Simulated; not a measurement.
# Ho2O2Cl2, r2SCAN: a self-consistent calculation at fixed positions

Program: an electronic-structure code (development build), plane waves with its own PAW datasets. The cell is strained, with displaced atoms. It was generated, and needn't be a real material.

## Input

Lengths are in Å, energies in eV and positions fractional. Keys for the starting density, mixing and convergence are left out.

```yaml
crystal:
  lattice:
    - [3.86308, 0.04985, -0.007407]
    - [0.04985, 3.735288, -0.170761]
    - [-0.012561, -0.289587, 6.518937]
  atoms:
    - { symbol: Ho, position: [0.995779, 0.510061, 0.158774] }
    - { symbol: Ho, position: [0.473743, 0.029043, 0.802049] }
    - { symbol: O, position: [0.946869, 0.987516, 0.967234] }
    - { symbol: O, position: [0.478601, 0.558841, 0.046432] }
    - { symbol: Cl, position: [0.955902, 0.464879, 0.624199] }
    - { symbol: Cl, position: [0.486635, 0.058254, 0.373558] }
kpoints:
  mp_grid: { grid: [5, 5, 3], shift: [0.0, 0.0, 0.0] }
magnetization:
  spin_polarized: false
scf:
  occupations: { method: fermi_dirac }
  lower_state_search: standard
hamiltonian:
  pseudopotentials: { kind: paw }
  xc: r2scan
basis:
  ecutwfc: 500
```

## Result

- Free energy: -25972.1810 eV per cell, -4328.6968 eV per atom (its zero depends on the PAW datasets)
- Energy extrapolated to zero smearing: -25971.8470 eV per cell
- Valence electrons: 68
- k-points at the start of the run: 38
- Spin: not polarised

Electrons near each atom are the smooth valence density's integral over a sphere (radii in Å: Ho 1.40, O 0.95, Cl 1.28). The spheres may overlap, only waves up to 11 Å⁻¹ are summed, and the values aren't ionic charges.

| Atom | Electrons |
|---|---|
| Ho 1 | 19.16 |
| Ho 2 | 18.94 |
| O 3 | 5.79 |
| O 4 | 5.80 |
| Cl 5 | 6.33 |
| Cl 6 | 6.33 |

Long-wave Fourier components of the smooth valence density, as its integral over the cell times exp(-iG·r), in electrons:

| h k l | d, Å | Re | Im |
|---|---|---|---|
| 0 0 1 | 6.499 | 18.6 | 1.42 |
| 1 0 0 | 3.862 | -0.23 | -0.26 |
| 0 1 0 | 3.723 | -0.04 | -2.18 |
| 0 1 -1 | 3.364 | -6.00 | -19.1 |
| 1 0 -1 | 3.323 | 2.18 | 17.4 |
| 1 0 1 | 3.317 | 4.23 | -17.7 |
| 0 0 2 | 3.249 | -8.72 | -5.02 |
| 0 1 1 | 3.112 | 0.55 | 24.8 |
| 1 1 0 | 2.716 | -22.6 | 0.79 |
| 1 -1 0 | 2.646 | -21.6 | -3.66 |
| 1 1 -1 | 2.568 | -0.36 | 2.92 |
| 0 1 -2 | 2.565 | -7.01 | -24.1 |
| 1 -1 1 | 2.506 | 3.28 | 0.85 |
| 1 0 -2 | 2.489 | 2.97 | 21.2 |

This state isn't known to be the ground state.
